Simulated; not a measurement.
# CdTlSe2, PBE: a self-consistent calculation at fixed positions

Program: an electronic-structure code (development build), plane waves with its own PAW datasets. The cell is a known structure type with other elements put in, then strained and with its atoms displaced. It was generated, and needn't be a real material.

## Input

Lengths are in Å, energies in eV and positions fractional. Keys for the starting density, mixing and convergence are left out.

```yaml
crystal:
  lattice:
    - [1.793667, 3.231233, 0.072263]
    - [-1.841833, 3.259041, -0.011832]
    - [0.157116, 0.065186, 7.172893]
  atoms:
    - { symbol: Cd, position: [0.99319, 0.054915, 0.99256] }
    - { symbol: Tl, position: [0.056743, 0.999603, 0.515327] }
    - { symbol: Se, position: [0.366888, 0.383894, 0.224402] }
    - { symbol: Se, position: [0.617603, 0.642311, 0.742011] }
kpoints:
  mp_grid: { grid: [6, 6, 3], shift: [0.5, 0.5, 0.0] }
magnetization:
  spin_polarized: false
scf:
  occupations: { method: methfessel_paxton, width: 0.0174 }
  lower_state_search: "off"
hamiltonian:
  pseudopotentials: { kind: paw }
  xc: pbe
basis:
  ecutwfc: 420
```

## Result

- Free energy: -30636.4091 eV per cell, -7659.1023 eV per atom (its zero depends on the PAW datasets)
- Energy extrapolated to zero smearing: -30636.4091 eV per cell
- Valence electrons: 65
- k-points at the start of the run: 54
- Spin: not polarised

Electrons near each atom are the smooth valence density's integral over a sphere (radii in Å: Cd 1.40, Tl 1.40, Se 1.40). The spheres may overlap, only waves up to 11 Å⁻¹ are summed, and the values aren't ionic charges.

| Atom | Electrons |
|---|---|
| Cd 1 | 18.85 |
| Tl 2 | 11.45 |
| Se 3 | 15.10 |
| Se 4 | 15.29 |

Long-wave Fourier components of the smooth valence density, as its integral over the cell times exp(-iG·r), in electrons:

| h k l | d, Å | Re | Im |
|---|---|---|---|
| 0 0 1 | 7.166 | 8.68 | 2.08 |
| 0 0 2 | 3.583 | -0.74 | -5.20 |
| 1 1 0 | 3.244 | 19.9 | -6.77 |
| 0 1 0 | 3.191 | 4.97 | -3.43 |
| 1 0 0 | 3.149 | 4.81 | -2.69 |
| 1 1 1 | 2.977 | 28.3 | 1.16 |
| 0 1 -1 | 2.949 | 20.1 | -8.49 |
| 1 0 1 | 2.935 | -8.72 | 1.64 |
| 1 1 -1 | 2.935 | -15.3 | 0.16 |
| 0 1 1 | 2.883 | -10.3 | -3.61 |
| 1 0 -1 | 2.833 | 20.7 | 0.82 |
| 1 1 2 | 2.428 | 18.2 | -4.63 |
| 1 0 2 | 2.424 | 27.0 | 1.74 |
| 0 1 -2 | 2.420 | 29.0 | -7.94 |

This state isn't known to be the ground state.
